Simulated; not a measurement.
# As4Bi4, a composed functional: a self-consistent calculation at fixed positions

Program: an electronic-structure code (development build), plane waves with its own PAW datasets. The cell is a slab in vacuum. It was generated, and needn't be a real material.

## Input

Lengths are in Å, energies in eV and positions fractional. Keys for the starting density, mixing and convergence are left out.

```yaml
crystal:
  lattice:
    - [3.578435, 0.0, 0.0]
    - [0.083749, 4.839601, 0.0]
    - [0.0, 0.0, 17.658164]
  atoms:
    - { symbol: As, position: [0.495295, 0.001901, 0.071913] }
    - { symbol: As, position: [0.442636, 0.05968, 0.334779] }
    - { symbol: As, position: [0.47382, 0.526145, 0.202166] }
    - { symbol: As, position: [0.441852, 0.581762, 0.471517] }
    - { symbol: Bi, position: [0.989384, 0.040224, 0.196261] }
    - { symbol: Bi, position: [0.913524, 0.092184, 0.473933] }
    - { symbol: Bi, position: [0.014089, 0.500076, 0.067116] }
    - { symbol: Bi, position: [0.921171, 0.579963, 0.333164] }
kpoints:
  mp_grid: { grid: [5, 4, 1], shift: [0.5, 0.5, 0.0] }
magnetization:
  spin_polarized: false
scf:
  occupations: { method: fermi_dirac }
  lower_state_search: "off"
hamiltonian:
  pseudopotentials: { kind: paw }
  xc: { exchange: { rpbe: 0.4, b88: 0.6 }, correlation: pbe }
basis:
  ecutwfc: 420
```

## Result

- Free energy: -69173.3766 eV per cell, -8646.6721 eV per atom (its zero depends on the PAW datasets)
- Energy extrapolated to zero smearing: -69173.3006 eV per cell
- Valence electrons: 120
- k-points at the start of the run: 10
- Spin: not polarised

Electrons near each atom are the smooth valence density's integral over a sphere (radii in Å: As 1.40, Bi 1.40). The spheres may overlap, only waves up to 11 Å⁻¹ are summed, and the values aren't ionic charges.

| Atom | Electrons |
|---|---|
| As 1 | 14.01 |
| As 2 | 14.03 |
| As 3 | 14.10 |
| As 4 | 13.92 |
| Bi 5 | 12.89 |
| Bi 6 | 12.76 |
| Bi 7 | 12.80 |
| Bi 8 | 12.86 |

Long-wave Fourier components of the smooth valence density, as its integral over the cell times exp(-iG·r), in electrons:

| h k l | d, Å | Re | Im |
|---|---|---|---|
| 0 0 1 | 17.658 | -7.93 | -70.9 |
| 0 0 2 | 8.829 | 8.03 | -4.33 |
| 0 0 3 | 5.886 | -11.0 | -23.0 |
| 0 1 0 | 4.840 | 0.11 | -0.06 |
| 0 1 1 | 4.668 | 1.64 | -1.30 |
| 0 1 -1 | 4.668 | 1.54 | -0.42 |
| 0 0 4 | 4.415 | 8.54 | -5.78 |
| 0 1 2 | 4.244 | -1.32 | -0.16 |
| 0 1 -2 | 4.244 | 1.39 | 0.25 |
| 0 1 3 | 3.738 | 4.33 | -2.23 |
| 0 1 -3 | 3.738 | 3.91 | 3.89 |
| 1 0 0 | 3.578 | -8.37 | -1.06 |
| 0 0 5 | 3.532 | -14.5 | -13.7 |
| 1 0 1 | 3.507 | 0.69 | 3.03 |

This state isn't known to be the ground state.
